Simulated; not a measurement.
# H4TiFe2, r2SCAN +U: a self-consistent calculation at fixed positions

Program: an electronic-structure code (development build), plane waves with its own PAW datasets. The cell is a crystal's, with a point defect. It was generated, and needn't be a real material.

## Input

Lengths are in Å, energies in eV and positions fractional. Keys for the starting density, mixing and convergence are left out.

```yaml
crystal:
  lattice:
    - [4.772995, 0.00323, 0.00194]
    - [-0.58125, 4.688864, 0.036924]
    - [0.001168, 0.022601, 2.853228]
  atoms:
    - { symbol: H, position: [0.01476, 0.999592, 0.993759], spin: 0.0 }
    - { symbol: Ti, position: [0.283331, 0.224847, 0.485583], spin: 1.0 }
    - { symbol: H, position: [0.505311, 0.017737, 0.980896], spin: 0.0 }
    - { symbol: H, position: [0.01125, 0.490508, 0.517722], spin: 0.0 }
    - { symbol: H, position: [0.505281, 0.491216, 0.990046], spin: 0.0 }
    - { symbol: Fe, position: [0.190638, 0.740617, 0.004203], spin: 4.0 }
    - { symbol: Fe, position: [0.795257, 0.258971, 0.006072], spin: 4.0 }
kpoints:
  mp_grid: { grid: [4, 4, 6], shift: [0.0, 0.0, 0.5] }
magnetization:
  spin_polarized: true
scf:
  occupations: { method: fermi_dirac }
hamiltonian:
  pseudopotentials: { kind: paw }
  xc: r2scan
  hubbard:
    projectors: all-electron-ortho-atomic
    sites:
      - { species: Fe, l: d, u_eff: 3.6 }
      - { species: Ti, l: d, u_eff: 6.67 }
total_charge: -1
basis:
  ecutwfc: 500
```

## Result

- Free energy: -11520.9922 eV per cell, -1645.8560 eV per atom (its zero depends on the PAW datasets)
- Energy extrapolated to zero smearing: -11520.9899 eV per cell
- Valence electrons: 49
- k-points at the start of the run: 48
- Spin: collinear
- Total spin moment of the cell: about 3.0 μB

Electrons near each atom are the smooth valence density's integral over a sphere (radii in Å: H 0.66, Ti 1.40, Fe 1.40). The spheres may overlap, only waves up to 11 Å⁻¹ are summed, and the values aren't ionic charges. The spin moments are the program's own, from other spheres that don't overlap.

| Atom | Electrons | Spin moment, μB |
|---|---|---|
| H 1 | 0.81 | 0.00 |
| Ti 2 | 11.33 | -1.41 |
| H 3 | 0.75 | 0.01 |
| H 4 | 0.72 | -0.02 |
| H 5 | 0.72 | 0.00 |
| Fe 6 | 15.87 | 2.03 |
| Fe 7 | 15.88 | 2.19 |

Long-wave Fourier components of the smooth valence density, as its integral over the cell times exp(-iG·r), in electrons:

| h k l | d, Å | Re | Im |
|---|---|---|---|
| 1 0 0 | 4.737 | 6.88 | -9.09 |
| 0 1 0 | 4.689 | -0.06 | -9.64 |
| 1 -1 0 | 3.557 | -16.2 | -4.14 |
| 1 1 0 | 3.146 | 14.1 | 1.45 |
| 0 0 1 | 2.853 | 16.7 | -1.12 |
| 0 1 1 | 2.455 | -1.60 | 5.97 |
| 1 0 1 | 2.447 | 6.15 | 6.26 |
| 1 0 -1 | 2.441 | 7.02 | 6.44 |
| 0 1 -1 | 2.420 | -0.27 | 6.06 |
| 2 0 0 | 2.369 | -18.7 | 0.71 |
| 0 2 0 | 2.344 | -22.8 | -1.83 |
| 1 -1 -1 | 2.236 | -22.1 | 1.02 |
| 2 -1 0 | 2.227 | -13.6 | -5.49 |
| 1 -1 1 | 2.215 | -22.2 | 1.04 |

This state isn't known to be the ground state.
